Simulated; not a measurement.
# OsTl2, r2SCAN: a self-consistent calculation at fixed positions

Program: an electronic-structure code (development build), plane waves with its own PAW datasets. The cell is a known structure type with other elements put in, at an estimated volume. It was generated, and needn't be a real material.

## Input

Lengths are in Å, energies in eV and positions fractional. Keys for the starting density, mixing and convergence are left out.

```yaml
crystal:
  lattice:
    - [0.0, 3.26989299, 0.0]
    - [3.26989299, 0.0, 0.0]
    - [1.6349465, 1.6349465, -6.31365626]
  atoms:
    - { symbol: Os, position: [0.0, 0.0, 0.0] }
    - { symbol: Tl, position: [0.363, 0.363, 0.274] }
    - { symbol: Tl, position: [0.637, 0.637, 0.726] }
kpoints:
  mp_grid: { grid: [6, 6, 3], shift: [0.0, 0.0, 0.0] }
magnetization:
  spin_polarized: false
scf:
  occupations: { method: fermi_dirac }
  lower_state_search: "off"
hamiltonian:
  pseudopotentials: { kind: paw }
  xc: r2scan
basis:
  ecutwfc: 500
```

## Result

- Free energy: -34311.7879 eV per cell, -11437.2626 eV per atom (its zero depends on the PAW datasets)
- Energy extrapolated to zero smearing: -34311.7361 eV per cell
- Valence electrons: 42
- k-points at the start of the run: 34
- Spin: not polarised

Electrons near each atom are the smooth valence density's integral over a sphere (radii in Å: Os 1.40, Tl 1.40). The spheres may overlap, only waves up to 11 Å⁻¹ are summed, and the values aren't ionic charges.

| Atom | Electrons |
|---|---|
| Os 1 | 14.69 |
| Tl 2 | 11.37 |
| Tl 3 | 11.37 |

Long-wave Fourier components of the smooth valence density, as its integral over the cell times exp(-iG·r), in electrons:

| h k l | d, Å | Re | Im |
|---|---|---|---|
| 0 0 1 | 6.314 | 10.7 | 0.00 |
| 0 1 0 | 3.166 | 0.12 | 0.00 |
| 0 1 1 | 3.166 | 0.11 | 0.00 |
| 1 0 0 | 3.166 | 0.12 | 0.00 |
| 1 0 1 | 3.166 | 0.11 | 0.00 |
| 0 0 2 | 3.157 | -4.39 | 0.00 |
| 0 1 2 | 2.582 | 17.4 | 0.00 |
| 0 1 -1 | 2.582 | 17.4 | 0.00 |
| 1 0 2 | 2.582 | 17.4 | 0.00 |
| 1 0 -1 | 2.582 | 17.4 | 0.00 |
| 1 1 1 | 2.312 | 16.4 | 0.00 |
| 1 -1 0 | 2.312 | 16.4 | 0.00 |
| 1 -1 1 | 2.171 | 4.58 | 0.00 |
| 1 -1 -1 | 2.171 | 4.58 | 0.00 |

This state isn't known to be the ground state.
